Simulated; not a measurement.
# Ti2Se2, PBE +U: a self-consistent calculation at fixed positions

Program: an electronic-structure code (development build), plane waves with its own PAW datasets. The cell is a known structure type with other elements put in, at an estimated volume. It was generated, and needn't be a real material.

## Input

Lengths are in Å, energies in eV and positions fractional. Keys for the starting density, mixing and convergence are left out.

```yaml
crystal:
  lattice:
    - [5.5941948, 2.7970974, 2.7970974]
    - [2.7970974, 5.5941948, 2.7970974]
    - [2.7970974, 2.7970974, 5.5941948]
  atoms:
    - { symbol: Ti, position: [0.0, 0.0, 0.0], spin: 2.0 }
    - { symbol: Ti, position: [0.5, 0.5, 0.5], spin: -2.0 }
    - { symbol: Se, position: [0.25, 0.25, 0.25] }
    - { symbol: Se, position: [0.75, 0.75, 0.75] }
kpoints:
  mp_grid: { grid: [5, 5, 5], shift: [0.5, 0.5, 0.5] }
magnetization:
  spin_polarized: true
scf:
  occupations: { method: fermi_dirac, width: 0.0447 }
hamiltonian:
  pseudopotentials: { kind: paw }
  xc: pbe
  hubbard:
    projectors: all-electron-ortho-atomic
    sites: [{ species: Ti, l: d, u_eff: 3.07 }]
basis:
  ecutwfc: 420
```

## Result

- Free energy: -15937.5365 eV per cell, -3984.3841 eV per atom (its zero depends on the PAW datasets)
- Energy extrapolated to zero smearing: -15937.5365 eV per cell
- Valence electrons: 56
- k-points at the start of the run: 63 (the crystal's symmetry wasn't imposed)
- Spin: collinear
- Total spin moment of the cell: about 0.0 μB

Electrons near each atom are the smooth valence density's integral over a sphere (radii in Å: Ti 1.40, Se 1.40). The spheres may overlap, only waves up to 11 Å⁻¹ are summed, and the values aren't ionic charges. The spin moments are the program's own, from other spheres that don't overlap.

| Atom | Electrons | Spin moment, μB |
|---|---|---|
| Ti 1 | 10.57 | 1.65 |
| Ti 2 | 10.57 | -1.65 |
| Se 3 | 15.14 | 0.00 |
| Se 4 | 15.14 | 0.00 |

Long-wave Fourier components of the smooth valence density, as the integral over the cell of the density times exp(-iG·r), in electrons:

| h k l | d, Å | Re | Im |
|---|---|---|---|
| 0 1 1 | 3.230 | -7.55 | 0.00 |
| 1 0 1 | 3.230 | -7.55 | 0.00 |
| 1 1 0 | 3.230 | -7.44 | 0.00 |
| 2 2 2 | 3.230 | -7.54 | 0.00 |
| 1 1 2 | 2.797 | 34.5 | 0.00 |
| 1 2 1 | 2.797 | 34.6 | 0.00 |
| 2 1 1 | 2.797 | 34.6 | 0.00 |
| 0 1 -1 | 1.978 | 25.3 | 0.00 |
| 1 0 -1 | 1.978 | 25.3 | 0.00 |
| 1 -1 0 | 1.978 | 24.9 | 0.00 |
| 2 3 3 | 1.978 | 24.9 | 0.00 |
| 3 2 3 | 1.978 | 24.9 | 0.00 |
| 3 3 2 | 1.978 | 25.2 | 0.00 |
| 0 0 2 | 1.687 | -5.15 | 0.00 |

This state isn't known to be the ground state.
